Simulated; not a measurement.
# SrP2O8Zr, PBEsol: a self-consistent calculation at fixed positions

Program: an electronic-structure code (development build), plane waves with its own PAW datasets. The cell is a known structure type with other elements put in, at an estimated volume. It was generated, and needn't be a real material.

## Input

Lengths are in Å, energies in eV and positions fractional. Keys for the starting density, mixing and convergence are left out.

```yaml
crystal:
  lattice:
    - [5.096898, 0.0, 0.0]
    - [-2.548449, 4.414043, 0.0]
    - [0.0, 0.0, 7.640215]
  atoms:
    - { symbol: Sr, position: [0.0, 0.0, 0.0] }
    - { symbol: P, position: [0.3333, 0.6667, 0.732] }
    - { symbol: P, position: [0.6667, 0.3333, 0.268] }
    - { symbol: O, position: [0.3333, 0.6667, 0.9298] }
    - { symbol: O, position: [0.6667, 0.3333, 0.0702] }
    - { symbol: Zr, position: [0.0, 0.0, 0.5] }
    - { symbol: O, position: [0.1745, 0.349, 0.6655] }
    - { symbol: O, position: [0.651, 0.8255, 0.6655] }
    - { symbol: O, position: [0.1745, 0.8255, 0.6655] }
    - { symbol: O, position: [0.349, 0.1745, 0.3345] }
    - { symbol: O, position: [0.8255, 0.651, 0.3345] }
    - { symbol: O, position: [0.8255, 0.1745, 0.3345] }
kpoints:
  mp_grid: { grid: [4, 4, 3], shift: [0.0, 0.0, 0.5] }
magnetization:
  spin_polarized: false
scf:
  occupations: { method: fermi_dirac }
  lower_state_search: "off"
hamiltonian:
  pseudopotentials: { kind: paw }
  xc: pbesol
basis:
  ecutwfc: 420
```

## Result

- Free energy: -13600.5140 eV per cell, -1133.3762 eV per atom (its zero depends on the PAW datasets)
- Energy extrapolated to zero smearing: -13600.5140 eV per cell
- Valence electrons: 80
- k-points at the start of the run: 17
- Spin: not polarised

Electrons near each atom are the smooth valence density's integral over a sphere (radii in Å: Sr 1.40, P 1.39, O 0.95, Zr 1.40). The spheres may overlap, only waves up to 11 Å⁻¹ are summed, and the values aren't ionic charges.

| Atom | Electrons |
|---|---|
| Sr 1 | 7.86 |
| P 2 | 10.72 |
| P 3 | 10.72 |
| O 4 | 5.87 |
| O 5 | 5.87 |
| Zr 6 | 10.89 |
| O 7 | 6.02 |
| O 8 | 6.02 |
| O 9 | 6.02 |
| O 10 | 6.02 |
| O 11 | 6.02 |
| O 12 | 6.02 |

Long-wave Fourier components of the smooth valence density, as the integral over the cell of the density times exp(-iG·r), in electrons:

| h k l | d, Å | Re | Im |
|---|---|---|---|
| 0 0 1 | 7.640 | -9.86 | 0.00 |
| 1 -1 0 | 4.414 | 9.95 | 0.00 |
| 0 1 0 | 4.414 | 9.96 | 0.00 |
| 1 0 0 | 4.414 | 9.96 | 0.00 |
| 1 -1 1 | 3.822 | -23.9 | 0.00 |
| 1 -1 -1 | 3.822 | 8.64 | 0.00 |
| 0 1 1 | 3.822 | -23.9 | 0.00 |
| 0 1 -1 | 3.822 | 8.65 | 0.00 |
| 1 0 1 | 3.822 | 8.65 | 0.00 |
| 1 0 -1 | 3.822 | -23.9 | 0.00 |
| 0 0 2 | 3.820 | 0.30 | 0.00 |
| 1 -1 2 | 2.889 | 9.12 | 0.00 |
| 1 -1 -2 | 2.889 | 5.08 | 0.00 |
| 0 1 2 | 2.889 | 9.12 | 0.00 |

This state isn't known to be the ground state.
